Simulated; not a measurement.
# Fe2Ti2O6, PBE +U: a self-consistent calculation at fixed positions

Program: an electronic-structure code (development build), plane waves with its own PAW datasets. The cell matches entry 9000908 of the Crystallography Open Database, at 1.034 times its volume per atom.

## Input

Lengths are in Å, energies in eV and positions fractional. Keys for the starting density, mixing and convergence are left out.

```yaml
crystal:
  lattice:
    - [2.58763548, 1.493975, 4.77148819]
    - [-2.58763548, 1.493975, 4.77148819]
    - [0.0, -2.98793988, 4.77148819]
  atoms:
    - { symbol: Fe, position: [0.3565, 0.3565, 0.3565], spin: 4.0 }
    - { symbol: Fe, position: [0.6435, 0.6435, 0.6435], spin: -4.0 }
    - { symbol: Ti, position: [0.14696, 0.14696, 0.14696], spin: 1.0 }
    - { symbol: Ti, position: [0.85304, 0.85304, 0.85304], spin: -1.0 }
    - { symbol: O, position: [0.56343, 0.95053, 0.22041], spin: 0.0 }
    - { symbol: O, position: [0.22041, 0.56343, 0.95053], spin: 0.0 }
    - { symbol: O, position: [0.95053, 0.22041, 0.56343], spin: 0.0 }
    - { symbol: O, position: [0.43657, 0.04947, 0.77959], spin: 0.0 }
    - { symbol: O, position: [0.77959, 0.43657, 0.04947], spin: 0.0 }
    - { symbol: O, position: [0.04947, 0.77959, 0.43657], spin: 0.0 }
kpoints:
  mp_grid: { grid: [4, 4, 4], shift: [0.5, 0.5, 0.5] }
magnetization:
  spin_polarized: true
scf:
  occupations: { method: fermi_dirac }
hamiltonian:
  pseudopotentials: { kind: paw }
  xc: pbe
  hubbard:
    projectors: all-electron-ortho-atomic
    sites:
      - { species: Fe, l: d, u: 4.66, j: 0.7 }
      - { species: Ti, l: d, u: 4.69, j: 0.72 }
basis:
  ecutwfc: 420
```

## Result

- Free energy: -17363.2763 eV per cell, -1736.3276 eV per atom (its zero depends on the PAW datasets)
- Energy extrapolated to zero smearing: -17363.2763 eV per cell
- Valence electrons: 92
- k-points at the start of the run: 32 (the crystal's symmetry wasn't imposed)
- Spin: collinear
- Total spin moment of the cell: about 0.0 μB

Electrons near each atom are the smooth valence density's integral over a sphere (radii in Å: Fe 1.40, Ti 1.40, O 0.95). The spheres may overlap, only waves up to 11 Å⁻¹ are summed, and the values aren't ionic charges. The spin moments are the program's own, from other spheres that don't overlap.

| Atom | Electrons | Spin moment, μB |
|---|---|---|
| Fe 1 | 15.24 | 3.42 |
| Fe 2 | 15.24 | -3.42 |
| Ti 3 | 11.71 | -0.01 |
| Ti 4 | 11.71 | 0.01 |
| O 5 | 5.74 | 0.00 |
| O 6 | 5.74 | -0.01 |
| O 7 | 5.74 | 0.00 |
| O 8 | 5.74 | 0.00 |
| O 9 | 5.74 | 0.01 |
| O 10 | 5.74 | 0.00 |

Long-wave Fourier components of the smooth valence density, as its integral over the cell times exp(-iG·r), in electrons:

| h k l | d, Å | Re | Im |
|---|---|---|---|
| 1 1 1 | 4.771 | 4.07 | 0.00 |
| 1 0 0 | 4.277 | -3.32 | 0.00 |
| 0 1 0 | 4.277 | -3.34 | 0.00 |
| 0 0 1 | 4.277 | -3.32 | 0.00 |
| 1 1 0 | 3.799 | -13.5 | 0.00 |
| 1 0 1 | 3.799 | -13.4 | 0.00 |
| 0 1 1 | 3.799 | -13.4 | 0.00 |
| 2 1 1 | 2.796 | -28.6 | 0.00 |
| 1 2 1 | 2.796 | -28.7 | 0.00 |
| 1 1 2 | 2.796 | -28.5 | 0.00 |
| 1 -1 0 | 2.588 | 21.5 | 0.00 |
| 0 1 -1 | 2.588 | 21.6 | 0.00 |
| 1 0 -1 | 2.588 | 21.5 | 0.00 |
| 2 2 1 | 2.413 | 1.74 | 0.00 |

This state isn't known to be the ground state.
